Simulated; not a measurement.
# Cu3NbS4, r2SCAN with spin-orbit coupling: a self-consistent calculation at fixed positions

Program: an electronic-structure code (development build), plane waves with its own PAW datasets. The cell is strained, with displaced atoms. It was generated, and needn't be a real material.

## Input

Lengths are in Å, energies in eV and positions fractional. Keys for the starting density, mixing and convergence are left out.

```yaml
crystal:
  lattice:
    - [5.706469, -0.112065, -0.044755]
    - [-0.112065, 5.501468, 0.101754]
    - [-0.044755, 0.101754, 5.478097]
  atoms:
    - { symbol: Cu, position: [0.48746, 0.019035, 0.019874], spin: 1, spin_axis: [-0.00817, 0.01857, 0.99979] }
    - { symbol: Cu, position: [0.062439, 0.534129, 0.007474], spin: 1, spin_axis: [-0.00817, 0.01857, 0.99979] }
    - { symbol: Cu, position: [0.946988, 0.000956, 0.445154], spin: 1, spin_axis: [-0.00817, 0.01857, 0.99979] }
    - { symbol: Nb, position: [0.017288, 0.995438, 0.030633], spin: 1, spin_axis: [-0.00817, 0.01857, 0.99979] }
    - { symbol: S, position: [0.263891, 0.245177, 0.278699] }
    - { symbol: S, position: [0.258538, 0.794224, 0.73853] }
    - { symbol: S, position: [0.787352, 0.732001, 0.248228] }
    - { symbol: S, position: [0.736388, 0.226606, 0.744579] }
kpoints:
  mp_grid: { grid: [3, 4, 4], shift: [0.0, 0.0, 0.5] }
magnetization:
  noncollinear: true
  spin_orbit: true
scf:
  occupations: { method: fermi_dirac }
hamiltonian:
  pseudopotentials: { kind: paw_fr }
  xc: r2scan
basis:
  ecutwfc: 500
```

## Result

- Free energy: -28072.6599 eV per cell, -3509.0825 eV per atom (its zero depends on the PAW datasets)
- Energy extrapolated to zero smearing: -28072.6597 eV per cell
- Valence electrons: 94
- k-points at the start of the run: 48
- Spin: spinor wavefunctions, with every site's spin moment under 0.01 μB

Electrons near each atom are the smooth valence density's integral over a sphere (radii in Å: Cu 1.40, Nb 1.40, S 1.32). The spheres may overlap, only waves up to 11 Å⁻¹ are summed, and the values aren't ionic charges.

| Atom | Electrons |
|---|---|
| Cu 1 | 18.60 |
| Cu 2 | 18.58 |
| Cu 3 | 19.02 |
| Nb 4 | 11.65 |
| S 5 | 5.40 |
| S 6 | 5.35 |
| S 7 | 5.67 |
| S 8 | 5.27 |

Long-wave Fourier components of the smooth valence density, as the integral over the cell of the density times exp(-iG·r), in electrons:

| h k l | d, Å | Re | Im |
|---|---|---|---|
| 1 0 0 | 5.702 | 25.6 | -3.60 |
| 0 1 0 | 5.495 | 29.5 | 1.67 |
| 0 0 1 | 5.475 | 27.0 | -10.7 |
| 1 -1 0 | 4.038 | -8.03 | 1.44 |
| 1 0 -1 | 3.979 | -7.97 | -5.82 |
| 0 1 1 | 3.951 | -6.53 | -4.07 |
| 1 0 1 | 3.920 | -5.80 | -19.0 |
| 1 1 0 | 3.881 | -5.74 | 14.6 |
| 0 1 -1 | 3.809 | -6.79 | 8.90 |
| 1 -1 -1 | 3.309 | -36.4 | 9.59 |
| 1 -1 1 | 3.193 | -35.3 | -20.8 |
| 1 1 1 | 3.190 | -30.3 | 11.5 |
| 1 1 -1 | 3.143 | -35.8 | -3.16 |
| 2 0 0 | 2.851 | 32.4 | 0.94 |

This state isn't known to be the ground state.
